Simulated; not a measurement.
# La2Ge6, PBE with spin-orbit coupling: a self-consistent calculation at fixed positions

Program: an electronic-structure code (development build), plane waves with its own PAW datasets. The cell is a known structure type with other elements put in, then strained and with its atoms displaced. It was generated, and needn't be a real material.

## Input

Lengths are in Å, energies in eV and positions fractional. Keys for the starting density, mixing and convergence are left out.

```yaml
crystal:
  lattice:
    - [4.116308, -0.038662, 0.051176]
    - [2.157247, -10.243681, -0.131204]
    - [-0.049619, -0.059312, -3.840684]
  atoms:
    - { symbol: La, position: [0.41876, 0.163869, 0.759679] }
    - { symbol: La, position: [0.584014, 0.83422, 0.267444] }
    - { symbol: Ge, position: [0.056341, 0.91472, 0.71658] }
    - { symbol: Ge, position: [0.952056, 0.074814, 0.250919] }
    - { symbol: Ge, position: [0.804223, 0.409597, 0.743945] }
    - { symbol: Ge, position: [0.198929, 0.59985, 0.246458] }
    - { symbol: Ge, position: [0.682728, 0.610704, 0.741604] }
    - { symbol: Ge, position: [0.323543, 0.39513, 0.257203] }
kpoints:
  mp_grid: { grid: [5, 2, 5], shift: [0.5, 0.5, 0.5] }
magnetization:
  noncollinear: true
  spin_orbit: true
scf:
  occupations: { method: fermi_dirac, width: 0.0273 }
hamiltonian:
  pseudopotentials: { kind: paw_fr }
  xc: pbe
basis:
  ecutwfc: 420
```

## Result

- Free energy: -38281.7498 eV per cell, -4785.2187 eV per atom (its zero depends on the PAW datasets)
- Energy extrapolated to zero smearing: -38281.7449 eV per cell
- Valence electrons: 106
- k-points at the start of the run: 25
- Spin: spinor wavefunctions, with every site's spin moment under 0.01 μB

Electrons near each atom are the smooth valence density's integral over a sphere (radii in Å: La 1.40, Ge 1.40). The spheres may overlap, only waves up to 11 Å⁻¹ are summed, and the values aren't ionic charges.

| Atom | Electrons |
|---|---|
| La 1 | 8.35 |
| La 2 | 8.44 |
| Ge 3 | 13.25 |
| Ge 4 | 13.22 |
| Ge 5 | 13.22 |
| Ge 6 | 13.19 |
| Ge 7 | 13.35 |
| Ge 8 | 13.26 |

Long-wave Fourier components of the smooth valence density, as its integral over the cell times exp(-iG·r), in electrons:

| h k l | d, Å | Re | Im |
|---|---|---|---|
| 0 1 0 | 10.219 | -9.43 | 1.89 |
| 0 2 0 | 5.110 | 19.6 | 0.07 |
| 1 1 0 | 4.049 | 12.1 | 0.11 |
| 1 0 0 | 4.019 | 8.29 | -0.33 |
| 0 0 1 | 3.838 | -3.89 | -0.25 |
| 0 1 1 | 3.631 | -3.63 | -2.23 |
| 0 1 -1 | 3.557 | 1.51 | -1.01 |
| 1 2 0 | 3.553 | 17.0 | 0.81 |
| 1 -1 0 | 3.492 | 16.1 | -1.17 |
| 0 3 0 | 3.406 | 5.28 | -0.98 |
| 0 2 1 | 3.116 | -9.47 | -3.63 |
| 0 2 -1 | 3.024 | 7.19 | -2.11 |
| 1 3 0 | 2.929 | 13.6 | 0.13 |
| 1 -2 0 | 2.872 | 11.0 | 0.08 |

This state isn't known to be the ground state.
